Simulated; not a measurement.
# B6RuCs2Ho, PBE: a self-consistent calculation at fixed positions

Program: an electronic-structure code (development build), plane waves with its own PAW datasets. The cell is a known structure type with other elements put in, then strained and with its atoms displaced. It was generated, and needn't be a real material.

## Input

Lengths are in Å, energies in eV and positions fractional. Keys for the starting density, mixing and convergence are left out.

```yaml
crystal:
  lattice:
    - [0.006023, 4.292024, 4.342175]
    - [4.280567, -0.003506, 4.351704]
    - [4.299271, 4.320257, -0.02221]
  atoms:
    - { symbol: B, position: [0.778104, 0.259319, 0.232248] }
    - { symbol: B, position: [0.244248, 0.775386, 0.236701] }
    - { symbol: B, position: [0.227387, 0.758831, 0.768069] }
    - { symbol: B, position: [0.766757, 0.242898, 0.762145] }
    - { symbol: B, position: [0.213844, 0.252834, 0.778094] }
    - { symbol: B, position: [0.739334, 0.780312, 0.236002] }
    - { symbol: Ru, position: [0.009246, 0.99446, 0.989157] }
    - { symbol: Cs, position: [0.256013, 0.237923, 0.248916] }
    - { symbol: Cs, position: [0.743785, 0.751934, 0.741273] }
    - { symbol: Ho, position: [0.487391, 0.519545, 0.513577] }
kpoints:
  mp_grid: { grid: [4, 4, 4], shift: [0.5, 0.5, 0.5] }
magnetization:
  spin_polarized: false
scf:
  occupations: { method: fermi_dirac }
  lower_state_search: "off"
hamiltonian:
  pseudopotentials: { kind: paw }
  xc: pbe
basis:
  ecutwfc: 420
```

## Result

- Free energy: -29456.2997 eV per cell, -2945.6300 eV per atom (its zero depends on the PAW datasets)
- Energy extrapolated to zero smearing: -29455.9426 eV per cell
- Valence electrons: 73
- k-points at the start of the run: 32
- Spin: not polarised

Electrons near each atom are the smooth valence density's integral over a sphere (radii in Å: B 1.15, Ru 1.40, Cs 1.40, Ho 1.40). The spheres may overlap, only waves up to 11 Å⁻¹ are summed, and the values aren't ionic charges.

| Atom | Electrons |
|---|---|
| B 1 | 2.44 |
| B 2 | 2.57 |
| B 3 | 2.81 |
| B 4 | 2.61 |
| B 5 | 2.58 |
| B 6 | 2.55 |
| Ru 7 | 15.95 |
| Cs 8 | 6.79 |
| Cs 9 | 6.79 |
| Ho 10 | 19.81 |

Long-wave Fourier components of the smooth valence density, as its integral over the cell times exp(-iG·r), in electrons:

| h k l | d, Å | Re | Im |
|---|---|---|---|
| 0 0 1 | 5.012 | -3.26 | 2.37 |
| 0 1 0 | 4.983 | -3.00 | 2.64 |
| 1 1 1 | 4.978 | -3.97 | 2.90 |
| 1 0 0 | 4.968 | -3.50 | -2.15 |
| 1 1 0 | 4.358 | 22.9 | -2.22 |
| 1 0 1 | 4.308 | 22.9 | 0.20 |
| 0 1 1 | 4.287 | 22.3 | -3.32 |
| 0 1 -1 | 3.075 | 27.3 | -0.71 |
| 1 0 -1 | 3.061 | 27.0 | 0.19 |
| 2 1 1 | 3.053 | 27.0 | -0.74 |
| 1 2 1 | 3.052 | 26.6 | -1.86 |
| 1 1 2 | 3.047 | 26.6 | -0.91 |
| 1 -1 0 | 3.030 | 26.5 | 2.19 |
| 1 1 -1 | 2.630 | -3.57 | -1.47 |

This state isn't known to be the ground state.
